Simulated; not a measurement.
# Li2Tm2S4, PBE: a self-consistent calculation at fixed positions

Program: an electronic-structure code (development build), plane waves with its own PAW datasets. The cell is a known structure type with other elements put in, at an estimated volume. It was generated, and needn't be a real material.

## Input

Lengths are in Å, energies in eV and positions fractional. Keys for the starting density, mixing and convergence are left out.

```yaml
crystal:
  lattice:
    - [1.86579962, 1.07722251, 6.36895754]
    - [-1.86579962, 3.23165766, 0.0]
    - [1.86579962, 5.38609281, -6.36895754]
  atoms:
    - { symbol: Li, position: [0.0, 0.0, 0.0] }
    - { symbol: Li, position: [0.5, 0.0, 0.5] }
    - { symbol: Tm, position: [0.0, 0.5, 0.5], spin: 2.0 }
    - { symbol: Tm, position: [0.5, 0.5, 0.0], spin: -2.0 }
    - { symbol: S, position: [0.48476, 0.24238, 0.75762] }
    - { symbol: S, position: [0.98476, 0.24238, 0.25762] }
    - { symbol: S, position: [0.01524, 0.75762, 0.74238] }
    - { symbol: S, position: [0.51524, 0.75762, 0.24238] }
kpoints:
  mp_grid: { grid: [4, 6, 3], shift: [0.5, 0.0, 0.5] }
magnetization:
  spin_polarized: true
scf:
  occupations: { method: gaussian, width: 0.0683 }
hamiltonian:
  pseudopotentials: { kind: paw }
  xc: pbe
basis:
  ecutwfc: 420
```

## Result

- Free energy: -29853.5190 eV per cell, -3731.6899 eV per atom (its zero depends on the PAW datasets)
- Energy extrapolated to zero smearing: -29853.5153 eV per cell
- Valence electrons: 76
- k-points at the start of the run: 36 (the crystal's symmetry wasn't imposed)
- Spin: collinear
- Total spin moment of the cell: about 0.0 μB

Electrons near each atom are the smooth valence density's integral over a sphere (radii in Å: Li 1.40, Tm 1.40, S 1.32). The spheres may overlap, only waves up to 11 Å⁻¹ are summed, and the values aren't ionic charges. The spin moments are the program's own, from other spheres that don't overlap.

| Atom | Electrons | Spin moment, μB |
|---|---|---|
| Li 1 | 2.48 | 0.00 |
| Li 2 | 2.48 | 0.00 |
| Tm 3 | 21.04 | 1.70 |
| Tm 4 | 21.04 | -1.70 |
| S 5 | 5.49 | -0.03 |
| S 6 | 5.49 | 0.03 |
| S 7 | 5.49 | 0.03 |
| S 8 | 5.49 | -0.03 |

Long-wave Fourier components of the smooth valence density, as its integral over the cell times exp(-iG·r), in electrons:

| h k l | d, Å | Re | Im |
|---|---|---|---|
| 1 0 -1 | 6.369 | -39.1 | 0.00 |
| 1 0 1 | 3.186 | -28.1 | 0.00 |
| 0 1 0 | 3.186 | -28.1 | 0.00 |
| 0 1 2 | 3.186 | -28.1 | 0.00 |
| 2 0 -2 | 3.184 | 24.8 | 0.00 |
| 1 -1 -1 | 3.061 | 24.3 | 0.00 |
| 0 0 2 | 3.061 | 24.3 | 0.00 |
| 1 1 1 | 3.061 | 24.3 | 0.00 |
| 2 0 0 | 2.677 | 41.0 | 0.00 |
| 1 1 -1 | 2.677 | 41.0 | 0.00 |
| 1 -1 -3 | 2.677 | 41.0 | 0.00 |
| 2 1 0 | 2.468 | -22.5 | 0.00 |
| 2 -1 -2 | 2.468 | -22.5 | 0.00 |
| 1 0 -3 | 2.468 | -22.5 | 0.00 |

This state isn't known to be the ground state. An open f shell has many self-consistent states, and a run often ends in a higher one.
